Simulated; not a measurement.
# Pd4In8, PBE with spin-orbit coupling: a self-consistent calculation at fixed positions

Program: an electronic-structure code (development build), plane waves with its own PAW datasets. The cell is a known structure type with other elements put in, then strained and with its atoms displaced. It was generated, and needn't be a real material.

## Input

Lengths are in Å, energies in eV and positions fractional. Keys for the starting density, mixing and convergence are left out.

```yaml
crystal:
  lattice:
    - [6.230833, -0.033344, -0.026241]
    - [-0.033344, 6.44028, 0.010928]
    - [-0.026241, 0.010928, 6.315033]
  atoms:
    - { symbol: Pd, position: [0.004849, 0.998942, 0.002333] }
    - { symbol: Pd, position: [0.502703, 0.992302, 0.499376] }
    - { symbol: Pd, position: [0.500997, 0.500875, 0.996922] }
    - { symbol: Pd, position: [0.994272, 0.498243, 0.494927] }
    - { symbol: In, position: [0.381666, 0.386072, 0.373032] }
    - { symbol: In, position: [0.124053, 0.616553, 0.883619] }
    - { symbol: In, position: [0.876255, 0.12015, 0.619262] }
    - { symbol: In, position: [0.619993, 0.888053, 0.109546] }
    - { symbol: In, position: [0.620182, 0.621126, 0.614773] }
    - { symbol: In, position: [0.887547, 0.38162, 0.105539] }
    - { symbol: In, position: [0.112934, 0.884378, 0.379399] }
    - { symbol: In, position: [0.385563, 0.113978, 0.877289] }
kpoints:
  mp_grid: { grid: [3, 3, 3], shift: [0.0, 0.5, 0.5] }
magnetization:
  noncollinear: true
  spin_orbit: true
scf:
  occupations: { method: fermi_dirac, width: 0.0135 }
hamiltonian:
  pseudopotentials: { kind: paw_fr }
  xc: pbe
basis:
  ecutwfc: 420
```

## Result

- Free energy: -72697.5279 eV per cell, -6058.1273 eV per atom (its zero depends on the PAW datasets)
- Energy extrapolated to zero smearing: -72697.5258 eV per cell
- Valence electrons: 176
- k-points at the start of the run: 14
- Spin: spinor wavefunctions, with every site's spin moment under 0.01 μB

Electrons near each atom are the smooth valence density's integral over a sphere (radii in Å: Pd 1.40, In 1.40). The spheres may overlap, only waves up to 11 Å⁻¹ are summed, and the values aren't ionic charges.

| Atom | Electrons |
|---|---|
| Pd 1 | 17.54 |
| Pd 2 | 17.52 |
| Pd 3 | 17.53 |
| Pd 4 | 17.50 |
| In 5 | 11.58 |
| In 6 | 11.63 |
| In 7 | 11.61 |
| In 8 | 11.63 |
| In 9 | 11.62 |
| In 10 | 11.62 |
| In 11 | 11.60 |
| In 12 | 11.63 |

Long-wave Fourier components of the smooth valence density, as its integral over the cell times exp(-iG·r), in electrons:

| h k l | d, Å | Re | Im |
|---|---|---|---|
| 0 1 0 | 6.440 | 0.37 | 0.74 |
| 0 0 1 | 6.315 | 1.30 | 0.08 |
| 1 0 0 | 6.230 | -0.05 | 0.81 |
| 0 1 1 | 4.516 | -0.05 | -0.52 |
| 1 -1 0 | 4.502 | -0.72 | 1.32 |
| 0 1 -1 | 4.501 | -0.10 | -1.17 |
| 1 1 0 | 4.455 | -0.11 | -0.81 |
| 1 0 -1 | 4.454 | 1.11 | -0.16 |
| 1 0 1 | 4.417 | -0.81 | -2.85 |
| 1 -1 -1 | 3.680 | 24.8 | 0.89 |
| 1 -1 1 | 3.651 | 24.1 | -1.48 |
| 1 1 -1 | 3.646 | 24.1 | 0.95 |
| 1 1 1 | 3.634 | 26.2 | 0.64 |
| 0 2 0 | 3.220 | 56.1 | 1.37 |

This state isn't known to be the ground state.
